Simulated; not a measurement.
# CH4, PBE: a self-consistent calculation at fixed positions

Program: an electronic-structure code (development build), plane waves with its own PAW datasets. The system is an isolated atom, molecule or cluster in a periodic box.

## Input

Lengths are in Å, energies in eV and positions fractional. Keys for the starting density, mixing and convergence are left out.

```yaml
crystal:
  lattice:
    - [12.121622, 0.0, 0.0]
    - [0.0, 12.157012, 0.0]
    - [0.0, 0.0, 12.118862]
  atoms:
    - { symbol: C, position: [0.492405117, 0.507159965, 0.525496447] }
    - { symbol: H, position: [0.481396633, 0.493766235, 0.434795291] }
    - { symbol: H, position: [0.4346963, 0.55592183, 0.550097364] }
    - { symbol: H, position: [0.523900618, 0.433430867, 0.565204709] }
    - { symbol: H, position: [0.5653037, 0.566569133, 0.507262293] }
kpoints:
  mp_grid: { grid: [1, 1, 1], shift: [0.0, 0.0, 0.0] }
magnetization:
  spin_polarized: false
scf:
  occupations: { method: gaussian, width: 0.0278 }
  lower_state_search: "off"
hamiltonian:
  pseudopotentials: { kind: paw }
  xc: pbe
basis:
  ecutwfc: 420
```

## Result

- Free energy: -314.9655 eV per cell, -62.9931 eV per atom (its zero depends on the PAW datasets)
- Energy extrapolated to zero smearing: -314.9655 eV per cell
- Valence electrons: 8
- k-points at the start of the run: 1
- Spin: not polarised

Electrons near each atom are the smooth valence density's integral over a sphere (radii in Å: C 1.06, H 0.66). The spheres may overlap, only waves up to 11 Å⁻¹ are summed, and the values aren't ionic charges.

| Atom | Electrons |
|---|---|
| C 1 | 4.64 |
| H 2 | 0.84 |
| H 3 | 1.04 |
| H 4 | 0.86 |
| H 5 | 0.79 |

Long-wave Fourier components of the smooth valence density, as its integral over the cell times exp(-iG·r), in electrons:

| h k l | d, Å | Re | Im |
|---|---|---|---|
| 0 1 0 | 12.157 | -7.55 | 0.46 |
| 1 0 0 | 12.122 | -7.58 | -0.16 |
| 0 0 1 | 12.119 | -7.51 | 0.97 |
| 1 1 0 | 8.584 | 7.17 | -0.23 |
| 1 -1 0 | 8.584 | 7.14 | 0.58 |
| 0 1 1 | 8.583 | 7.06 | -1.36 |
| 0 1 -1 | 8.583 | 7.11 | 0.43 |
| 1 0 1 | 8.570 | 7.13 | -0.78 |
| 1 0 -1 | 8.570 | 7.09 | 1.05 |
| 1 1 1 | 7.005 | -6.74 | 1.14 |
| 1 1 -1 | 7.005 | -6.72 | -0.64 |
| 1 -1 1 | 7.005 | -6.74 | 0.24 |
| 1 -1 -1 | 7.005 | -6.68 | -1.35 |
| 0 2 0 | 6.079 | 6.34 | -0.81 |

This state isn't known to be the ground state.
